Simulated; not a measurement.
# Au5, r2SCAN: a self-consistent calculation at fixed positions

Program: an electronic-structure code (development build), plane waves with its own PAW datasets. The cell is a crystal's, with a point defect. It was generated, and needn't be a real material.

## Input

Lengths are in Å, energies in eV and positions fractional. Keys for the starting density, mixing and convergence are left out.

```yaml
crystal:
  lattice:
    - [5.787935, -0.104783, -0.124799]
    - [-2.984712, 4.782139, -0.126659]
    - [-0.102395, -0.179116, 4.670969]
  atoms:
    - { symbol: Au, position: [0.350521, 0.646522, 0.003627] }
    - { symbol: Au, position: [0.670158, 0.333366, 0.966013] }
    - { symbol: Au, position: [0.482846, 0.006995, 0.516096] }
    - { symbol: Au, position: [0.493521, 0.475829, 0.506662] }
    - { symbol: Au, position: [0.998183, 0.500513, 0.551137] }
kpoints:
  mp_grid: { grid: [4, 4, 4], shift: [0.5, 0.0, 0.5] }
magnetization:
  spin_polarized: false
scf:
  occupations: { method: gaussian, width: 0.1747 }
  lower_state_search: "off"
hamiltonian:
  pseudopotentials: { kind: paw }
  xc: r2scan
basis:
  ecutwfc: 500
```

## Result

- Free energy: -65815.8030 eV per cell, -13163.1606 eV per atom (its zero depends on the PAW datasets)
- Energy extrapolated to zero smearing: -65815.7963 eV per cell
- Valence electrons: 95
- k-points at the start of the run: 32
- Spin: not polarised

Electrons near each atom are the smooth valence density's integral over a sphere (radii in Å: Au 1.40). The spheres may overlap, only waves up to 11 Å⁻¹ are summed, and the values aren't ionic charges.

| Atom | Electrons |
|---|---|
| Au 1 | 17.78 |
| Au 2 | 17.90 |
| Au 3 | 17.95 |
| Au 4 | 17.85 |
| Au 5 | 17.89 |

Long-wave Fourier components of the smooth valence density, as its integral over the cell times exp(-iG·r), in electrons:

| h k l | d, Å | Re | Im |
|---|---|---|---|
| 1 -1 0 | 5.019 | -28.3 | -2.73 |
| 1 0 0 | 4.843 | -32.2 | -1.06 |
| 0 1 0 | 4.716 | -32.3 | -4.03 |
| 0 0 1 | 4.657 | -14.7 | 9.96 |
| 1 0 -1 | 3.498 | 2.31 | 1.33 |
| 0 1 -1 | 3.454 | -4.77 | 6.44 |
| 1 -1 1 | 3.418 | 4.87 | -1.04 |
| 1 -1 -1 | 3.409 | -1.08 | 11.4 |
| 1 0 1 | 3.232 | -2.74 | 3.34 |
| 0 1 1 | 3.189 | 0.75 | -2.56 |
| 2 -1 0 | 2.890 | 10.3 | -0.86 |
| 1 -2 0 | 2.809 | 10.9 | -3.22 |
| 1 1 0 | 2.717 | 10.5 | 1.27 |
| 2 -2 0 | 2.509 | 15.9 | 4.36 |

This state isn't known to be the ground state.
